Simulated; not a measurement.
# OH2, r2SCAN: a self-consistent calculation at fixed positions

Program: an electronic-structure code (development build), plane waves with its own PAW datasets. The system is an isolated atom, molecule or cluster in a periodic box.

## Input

Lengths are in Å, energies in eV and positions fractional. Keys for the starting density, mixing and convergence are left out.

```yaml
crystal:
  lattice:
    - [9.725847, 0.0, 0.0]
    - [0.0, 9.246852, 0.0]
    - [0.0, 0.0, 9.79038]
  atoms:
    - { symbol: O, position: [0.533165795, 0.468099272, 0.516150724] }
    - { symbol: H, position: [0.44504552, 0.501684178, 0.557887985] }
    - { symbol: H, position: [0.55495448, 0.531900728, 0.442112015] }
kpoints:
  mp_grid: { grid: [1, 1, 1], shift: [0.0, 0.0, 0.0] }
magnetization:
  spin_polarized: false
scf:
  occupations: { method: fixed }
  lower_state_search: "off"
hamiltonian:
  pseudopotentials: { kind: paw }
  xc: r2scan
basis:
  ecutwfc: 500
```

## Result

- Free energy: -600.3244 eV per cell, -200.1081 eV per atom (its zero depends on the PAW datasets)
- Valence electrons: 8
- k-points at the start of the run: 1
- Spin: not polarised

Electrons near each atom are the smooth valence density's integral over a sphere (radii in Å: O 0.95, H 0.66). The spheres may overlap, only waves up to 11 Å⁻¹ are summed, and the values aren't ionic charges.

| Atom | Electrons |
|---|---|
| O 1 | 5.96 |
| H 2 | 0.97 |
| H 3 | 1.07 |

Long-wave Fourier components of the smooth valence density, as its integral over the cell times exp(-iG·r), in electrons:

| h k l | d, Å | Re | Im |
|---|---|---|---|
| 0 0 1 | 9.790 | -7.60 | 0.65 |
| 1 0 0 | 9.726 | -7.50 | 1.32 |
| 0 1 0 | 9.247 | -7.52 | -1.13 |
| 1 0 1 | 6.900 | 7.10 | -1.87 |
| 1 0 -1 | 6.900 | 7.15 | -0.66 |
| 0 1 1 | 6.723 | 7.28 | 0.48 |
| 0 1 -1 | 6.723 | 7.01 | 1.71 |
| 1 1 0 | 6.702 | 7.26 | -0.17 |
| 1 -1 0 | 6.702 | 6.84 | -2.31 |
| 1 1 1 | 5.530 | -7.02 | 0.77 |
| 1 1 -1 | 5.530 | -6.80 | -0.46 |
| 1 -1 1 | 5.530 | -6.35 | 2.76 |
| 1 -1 -1 | 5.530 | -6.66 | 1.68 |
| 0 0 2 | 4.895 | 6.53 | -1.16 |

This state isn't known to be the ground state.
